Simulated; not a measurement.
# Rh3Ta, a composed functional: a self-consistent calculation at fixed positions

Program: an electronic-structure code (development build), plane waves with its own PAW datasets. The cell is strained, with displaced atoms. It was generated, and needn't be a real material.

## Input

Lengths are in Å, energies in eV and positions fractional. Keys for the starting density, mixing and convergence are left out.

```yaml
crystal:
  lattice:
    - [3.864229, 0.004452, -0.016564]
    - [0.004452, 3.88341, -0.035333]
    - [-0.016564, -0.035333, 3.925743]
  atoms:
    - { symbol: Rh, position: [0.980555, 0.496288, 0.503464] }
    - { symbol: Rh, position: [0.486314, 0.976652, 0.497966] }
    - { symbol: Rh, position: [0.515568, 0.52474, 0.990648] }
    - { symbol: Ta, position: [0.000833, 0.003545, 0.984904] }
kpoints:
  mp_grid: { grid: [3, 3, 3], shift: [0, 0, 0] }
magnetization:
  spin_polarized: false
scf:
  occupations: { method: fermi_dirac }
hamiltonian:
  pseudopotentials: { kind: paw }
  xc:
    exchange: pbe
    correlation: pbe
    exx: { coeff: 0.12, omega: 0.286 }
basis:
  ecutwfc: 420
```

## Result

The hybrid ran on the mesh above. Its free energy and density were then corrected to a 5×5×5 mesh, by adding the change that a PBE run showed between the two meshes.

- Free energy: -29146.2646 eV per cell, -7286.5661 eV per atom (its zero depends on the PAW datasets)
- Valence electrons: 64
- k-points at the start of the run: 14
- Spin: not polarised

Electrons near each atom are the smooth valence density's integral over a sphere (radii in Å: Rh 1.40, Ta 1.40). The spheres may overlap, only waves up to 11 Å⁻¹ are summed, and the values aren't ionic charges.

| Atom | Electrons |
|---|---|
| Rh 1 | 16.51 |
| Rh 2 | 16.52 |
| Rh 3 | 16.53 |
| Ta 4 | 11.21 |

Long-wave Fourier components of the smooth valence density, as its integral over the cell times exp(-iG·r), in electrons:

| h k l | d, Å | Re | Im |
|---|---|---|---|
| 0 0 1 | 3.925 | -4.49 | 1.69 |
| 0 1 0 | 3.883 | -4.41 | 3.37 |
| 1 0 0 | 3.864 | -4.41 | 1.66 |
| 0 1 -1 | 2.786 | -3.84 | 0.57 |
| 1 0 -1 | 2.765 | -3.93 | 0.27 |
| 1 0 1 | 2.742 | -4.10 | 0.92 |
| 1 1 0 | 2.742 | -4.03 | -6.35 |
| 1 -1 0 | 2.736 | -4.03 | 0.28 |
| 0 1 1 | 2.736 | -3.92 | -0.14 |
| 1 1 -1 | 2.268 | 27.3 | 0.09 |
| 1 -1 1 | 2.252 | 27.6 | 1.61 |
| 1 -1 -1 | 2.237 | 27.4 | 0.03 |
| 1 1 1 | 2.228 | 26.9 | 1.62 |
| 0 0 2 | 1.963 | 22.5 | 1.25 |

This state isn't known to be the ground state.
